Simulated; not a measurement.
# Ca6Ni2Sn7, r2SCAN: a self-consistent calculation at fixed positions

Program: an electronic-structure code (development build), plane waves with its own PAW datasets. The cell is a known structure type with other elements put in, at an estimated volume. It was generated, and needn't be a real material.

## Input

Lengths are in Å, energies in eV and positions fractional. Keys for the starting density, mixing and convergence are left out.

```yaml
crystal:
  lattice:
    - [0.0, 4.524316, 0.0]
    - [7.066518, -2.262158, 0.0]
    - [0.851313, 0.0, -12.238821]
  atoms:
    - { symbol: Ca, position: [0.63732, 0.27464, 0.99687] }
    - { symbol: Ca, position: [0.36268, 0.72536, 0.00313] }
    - { symbol: Ca, position: [0.46213, 0.92426, 0.70062] }
    - { symbol: Ca, position: [0.53787, 0.07574, 0.29938] }
    - { symbol: Ca, position: [0.19481, 0.38962, 0.70687] }
    - { symbol: Ca, position: [0.80519, 0.61038, 0.29313] }
    - { symbol: Ni, position: [0.83052, 0.66104, 0.61118] }
    - { symbol: Ni, position: [0.16948, 0.33896, 0.38882] }
    - { symbol: Sn, position: [0.81799, 0.63598, 0.82444] }
    - { symbol: Sn, position: [0.18201, 0.36402, 0.17556] }
    - { symbol: Sn, position: [0.01039, 0.02078, 0.88194] }
    - { symbol: Sn, position: [0.98961, 0.97922, 0.11806] }
    - { symbol: Sn, position: [0.65953, 0.31906, 0.51844] }
    - { symbol: Sn, position: [0.34047, 0.68094, 0.48156] }
    - { symbol: Sn, position: [0.0, 0.0, 0.5] }
kpoints:
  mp_grid: { grid: [4, 3, 2], shift: [0.0, 0.5, 0.5] }
magnetization:
  spin_polarized: false
scf:
  occupations: { method: gaussian, width: 0.044 }
  lower_state_search: "off"
hamiltonian:
  pseudopotentials: { kind: paw }
  xc: r2scan
basis:
  ecutwfc: 500
```

## Result

- Free energy: -64900.2905 eV per cell, -4326.6860 eV per atom (its zero depends on the PAW datasets)
- Energy extrapolated to zero smearing: -64900.2853 eV per cell
- Valence electrons: 194
- k-points at the start of the run: 12
- Spin: not polarised

Electrons near each atom are the smooth valence density's integral over a sphere (radii in Å: Ca 1.40, Ni 1.38, Sn 1.40). The spheres may overlap, only waves up to 11 Å⁻¹ are summed, and the values aren't ionic charges.

| Atom | Electrons |
|---|---|
| Ca 1 | 8.42 |
| Ca 2 | 8.42 |
| Ca 3 | 8.43 |
| Ca 4 | 8.43 |
| Ca 5 | 8.42 |
| Ca 6 | 8.42 |
| Ni 7 | 17.57 |
| Ni 8 | 17.57 |
| Sn 9 | 12.41 |
| Sn 10 | 12.41 |
| Sn 11 | 12.39 |
| Sn 12 | 12.39 |
| Sn 13 | 12.28 |
| Sn 14 | 12.28 |
| Sn 15 | 12.28 |

Long-wave Fourier components of the smooth valence density, as its integral over the cell times exp(-iG·r), in electrons:

| h k l | d, Å | Re | Im |
|---|---|---|---|
| 0 0 1 | 12.239 | -27.1 | 0.00 |
| 0 1 0 | 7.050 | -8.38 | 0.00 |
| 0 1 1 | 6.301 | -8.27 | 0.00 |
| 0 0 2 | 6.119 | 17.8 | 0.00 |
| 0 1 -1 | 5.933 | 45.0 | 0.00 |
| 0 1 2 | 4.789 | 17.6 | 0.00 |
| 0 1 -2 | 4.470 | -5.22 | 0.00 |
| 1 0 0 | 4.308 | 25.6 | 0.00 |
| 1 -1 0 | 4.308 | 25.6 | 0.00 |
| 1 0 1 | 4.091 | -17.6 | 0.00 |
| 1 -1 -1 | 4.091 | -17.6 | 0.00 |
| 0 0 3 | 4.080 | -11.4 | 0.00 |
| 1 0 -1 | 4.037 | 21.4 | 0.00 |
| 1 -1 1 | 4.037 | 21.4 | 0.00 |

This state isn't known to be the ground state.
